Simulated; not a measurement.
# Mo2Rb4S8, r2SCAN: a self-consistent calculation at fixed positions

Program: an electronic-structure code (development build), plane waves with its own PAW datasets. The cell is a known structure type with other elements put in, at an estimated volume. It was generated, and needn't be a real material.

## Input

Lengths are in Å, energies in eV and positions fractional. Keys for the starting density, mixing and convergence are left out.

```yaml
crystal:
  lattice:
    - [0.0, 6.982817, 0.0]
    - [7.158699, -3.491408, 0.0]
    - [3.789404, 0.0, -7.894949]
  atoms:
    - { symbol: Mo, position: [0.174, 0.348, 0.773] }
    - { symbol: Mo, position: [0.826, 0.652, 0.227] }
    - { symbol: Rb, position: [0.515, 0.03, 0.763] }
    - { symbol: Rb, position: [0.485, 0.97, 0.237] }
    - { symbol: S, position: [0.336, 0.672, 0.623] }
    - { symbol: S, position: [0.664, 0.328, 0.377] }
    - { symbol: S, position: [0.084, 0.168, 0.649] }
    - { symbol: S, position: [0.916, 0.832, 0.351] }
    - { symbol: Rb, position: [0.848, 0.696, 0.731] }
    - { symbol: Rb, position: [0.152, 0.304, 0.269] }
    - { symbol: S, position: [0.38, 0.282, 0.926] }
    - { symbol: S, position: [0.098, 0.718, 0.074] }
    - { symbol: S, position: [0.62, 0.718, 0.074] }
    - { symbol: S, position: [0.902, 0.282, 0.926] }
kpoints:
  mp_grid: { grid: [3, 3, 3], shift: [0.0, 0.0, 0.0] }
magnetization:
  spin_polarized: false
scf:
  occupations: { method: fermi_dirac }
  lower_state_search: "off"
hamiltonian:
  pseudopotentials: { kind: paw }
  xc: r2scan
basis:
  ecutwfc: 500
```

## Result

- Free energy: -30306.6512 eV per cell, -2164.7608 eV per atom (its zero depends on the PAW datasets)
- Energy extrapolated to zero smearing: -30306.6512 eV per cell
- Valence electrons: 112
- k-points at the start of the run: 10
- Spin: not polarised

Electrons near each atom are the smooth valence density's integral over a sphere (radii in Å: Mo 1.40, Rb 1.40, S 1.32). The spheres may overlap, only waves up to 11 Å⁻¹ are summed, and the values aren't ionic charges.

| Atom | Electrons |
|---|---|
| Mo 1 | 13.79 |
| Mo 2 | 13.79 |
| Rb 3 | 7.48 |
| Rb 4 | 7.48 |
| S 5 | 5.53 |
| S 6 | 5.53 |
| S 7 | 5.71 |
| S 8 | 5.71 |
| Rb 9 | 7.48 |
| Rb 10 | 7.48 |
| S 11 | 5.61 |
| S 12 | 5.61 |
| S 13 | 5.61 |
| S 14 | 5.61 |

Long-wave Fourier components of the smooth valence density, as its integral over the cell times exp(-iG·r), in electrons:

| h k l | d, Å | Re | Im |
|---|---|---|---|
| 0 0 1 | 7.895 | 8.25 | 0.00 |
| 0 1 1 | 6.584 | 15.0 | 0.00 |
| 0 1 0 | 6.454 | -8.33 | 0.00 |
| 1 0 0 | 6.142 | 9.26 | 0.00 |
| 1 -1 0 | 6.142 | 9.26 | 0.00 |
| 1 0 1 | 5.418 | 16.6 | 0.00 |
| 1 -1 -1 | 5.418 | 16.6 | 0.00 |
| 1 0 -1 | 4.426 | -17.0 | 0.00 |
| 1 -1 1 | 4.426 | -17.0 | 0.00 |
| 0 1 2 | 4.295 | 21.3 | 0.00 |
| 0 1 -1 | 4.187 | -17.8 | 0.00 |
| 0 0 2 | 3.947 | -33.0 | 0.00 |
| 1 1 1 | 3.920 | -10.6 | 0.00 |
| 1 -2 -1 | 3.920 | -10.6 | 0.00 |

This state isn't known to be the ground state.
